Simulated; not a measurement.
# RuW2S4, PBE with spin-orbit coupling: a self-consistent calculation at fixed positions

Program: an electronic-structure code (development build), plane waves with its own PAW datasets. The cell is a known structure type with other elements put in, at an estimated volume. It was generated, and needn't be a real material.

## Input

Lengths are in Å, energies in eV and positions fractional. Keys for the starting density, mixing and convergence are left out.

```yaml
crystal:
  lattice:
    - [0.0, 3.507485, 0.0]
    - [6.075083, 0.0, 0.0]
    - [-3.026898, 1.753743, -6.096504]
  atoms:
    - { symbol: Ru, position: [0.0, 0.0, 0.0], spin: 2, spin_axis: [-0.43064, 0.24951, -0.86735] }
    - { symbol: W, position: [0.25, 0.75, 0.5], spin: 1, spin_axis: [-0.43064, 0.24951, -0.86735] }
    - { symbol: W, position: [0.75, 0.25, 0.5], spin: 1, spin_axis: [-0.43064, 0.24951, -0.86735] }
    - { symbol: S, position: [0.375, 0.95833, 0.25] }
    - { symbol: S, position: [0.625, 0.04167, 0.75] }
    - { symbol: S, position: [0.875, 0.45833, 0.25] }
    - { symbol: S, position: [0.125, 0.54167, 0.75] }
kpoints:
  mp_grid: { grid: [5, 4, 3], shift: [0.5, 0.0, 0.0] }
magnetization:
  noncollinear: true
  spin_orbit: true
scf:
  occupations: { method: fermi_dirac, width: 0.0777 }
hamiltonian:
  pseudopotentials: { kind: paw_fr }
  xc: pbe
basis:
  ecutwfc: 420
```

## Result

- Free energy: -30308.5775 eV per cell, -4329.7968 eV per atom (its zero depends on the PAW datasets)
- Energy extrapolated to zero smearing: -30308.5273 eV per cell
- Valence electrons: 68
- k-points at the start of the run: 31
- Spin: spinor wavefunctions, with every site's spin moment under 0.01 μB

Electrons near each atom are the smooth valence density's integral over a sphere (radii in Å: Ru 1.40, W 1.40, S 1.32). The spheres may overlap, only waves up to 11 Å⁻¹ are summed, and the values aren't ionic charges.

| Atom | Electrons |
|---|---|
| Ru 1 | 15.04 |
| W 2 | 12.27 |
| W 3 | 12.27 |
| S 4 | 5.50 |
| S 5 | 5.50 |
| S 6 | 5.42 |
| S 7 | 5.42 |

Long-wave Fourier components of the smooth valence density, as its integral over the cell times exp(-iG·r), in electrons:

| h k l | d, Å | Re | Im |
|---|---|---|---|
| 0 0 1 | 6.096 | -9.36 | 0.00 |
| 0 1 0 | 5.441 | 13.5 | 0.00 |
| 0 1 -1 | 5.434 | 13.5 | 0.00 |
| 0 1 1 | 3.381 | 10.6 | 0.00 |
| 0 1 -2 | 3.375 | 10.6 | 0.00 |
| 1 0 1 | 3.371 | 10.6 | 0.00 |
| 1 0 0 | 3.371 | 10.6 | 0.00 |
| 0 0 2 | 3.048 | 14.0 | 0.00 |
| 1 -1 1 | 3.038 | 19.2 | 0.00 |
| 1 1 0 | 3.038 | 19.2 | 0.00 |
| 0 2 -1 | 3.038 | 19.2 | 0.00 |
| 0 2 0 | 2.721 | 3.26 | 0.00 |
| 1 1 1 | 2.720 | -11.5 | 0.00 |
| 1 -1 0 | 2.720 | -11.5 | 0.00 |

This state isn't known to be the ground state.
